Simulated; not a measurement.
# La4Au2Ge6, PBE: a self-consistent calculation at fixed positions

Program: an electronic-structure code (development build), plane waves with its own PAW datasets. The cell is disordered. It was generated, and needn't be a real material.

## Input

Lengths are in Å, energies in eV and positions fractional. Keys for the starting density, mixing and convergence are left out.

```yaml
crystal:
  lattice:
    - [6.635652, 0.730744, 0.21158]
    - [0.33506, 6.528675, 0.171873]
    - [-1.168147, -0.734499, 6.640574]
  atoms:
    - { symbol: La, position: [0.75227, 0.160947, 0.446837] }
    - { symbol: La, position: [0.945448, 0.630216, 0.458246] }
    - { symbol: La, position: [0.47365, 0.818275, 0.127381] }
    - { symbol: La, position: [0.944857, 0.882456, 0.018701] }
    - { symbol: Au, position: [0.378979, 0.247768, 0.950056] }
    - { symbol: Au, position: [0.355131, 0.449789, 0.307095] }
    - { symbol: Ge, position: [0.037699, 0.311873, 0.126316] }
    - { symbol: Ge, position: [0.222909, 0.890742, 0.718592] }
    - { symbol: Ge, position: [0.410896, 0.528362, 0.685137] }
    - { symbol: Ge, position: [0.695964, 0.422255, 0.94669] }
    - { symbol: Ge, position: [0.248867, 0.102329, 0.418214] }
    - { symbol: Ge, position: [0.543204, 0.834007, 0.573855] }
kpoints:
  mp_grid: { grid: [3, 3, 3], shift: [0.5, 0.0, 0.5] }
magnetization:
  spin_polarized: false
scf:
  occupations: { method: gaussian, width: 0.0457 }
  lower_state_search: "off"
hamiltonian:
  pseudopotentials: { kind: paw }
  xc: pbe
basis:
  ecutwfc: 420
```

## Result

- Free energy: -77070.1303 eV per cell, -6422.5109 eV per atom (its zero depends on the PAW datasets)
- Energy extrapolated to zero smearing: -77070.1270 eV per cell
- Valence electrons: 166
- k-points at the start of the run: 14
- Spin: not polarised

Electrons near each atom are the smooth valence density's integral over a sphere (radii in Å: La 1.40, Au 1.40, Ge 1.40). The spheres may overlap, only waves up to 11 Å⁻¹ are summed, and the values aren't ionic charges.

| Atom | Electrons |
|---|---|
| La 1 | 8.26 |
| La 2 | 8.34 |
| La 3 | 8.36 |
| La 4 | 8.30 |
| Au 5 | 17.90 |
| Au 6 | 18.07 |
| Ge 7 | 13.14 |
| Ge 8 | 13.16 |
| Ge 9 | 13.14 |
| Ge 10 | 13.04 |
| Ge 11 | 13.05 |
| Ge 12 | 13.14 |

Long-wave Fourier components of the smooth valence density, as its integral over the cell times exp(-iG·r), in electrons:

| h k l | d, Å | Re | Im |
|---|---|---|---|
| 0 0 1 | 6.688 | -0.75 | -4.36 |
| 1 0 0 | 6.527 | -27.6 | -31.8 |
| 0 1 0 | 6.439 | -9.36 | -13.7 |
| 1 0 -1 | 5.036 | 7.26 | 21.6 |
| 1 1 0 | 4.971 | 1.81 | -6.66 |
| 0 1 -1 | 4.806 | 8.38 | -28.8 |
| 0 1 1 | 4.488 | -28.4 | -14.2 |
| 1 0 1 | 4.376 | 4.57 | -5.97 |
| 1 1 -1 | 4.333 | -5.07 | -16.6 |
| 1 -1 0 | 4.276 | 20.2 | -2.34 |
| 1 1 1 | 3.716 | 7.02 | 18.9 |
| 1 -1 -1 | 3.680 | -11.7 | -8.89 |
| 1 -1 1 | 3.529 | 22.6 | -20.2 |
| 0 0 2 | 3.344 | 15.7 | 0.74 |

This state isn't known to be the ground state.
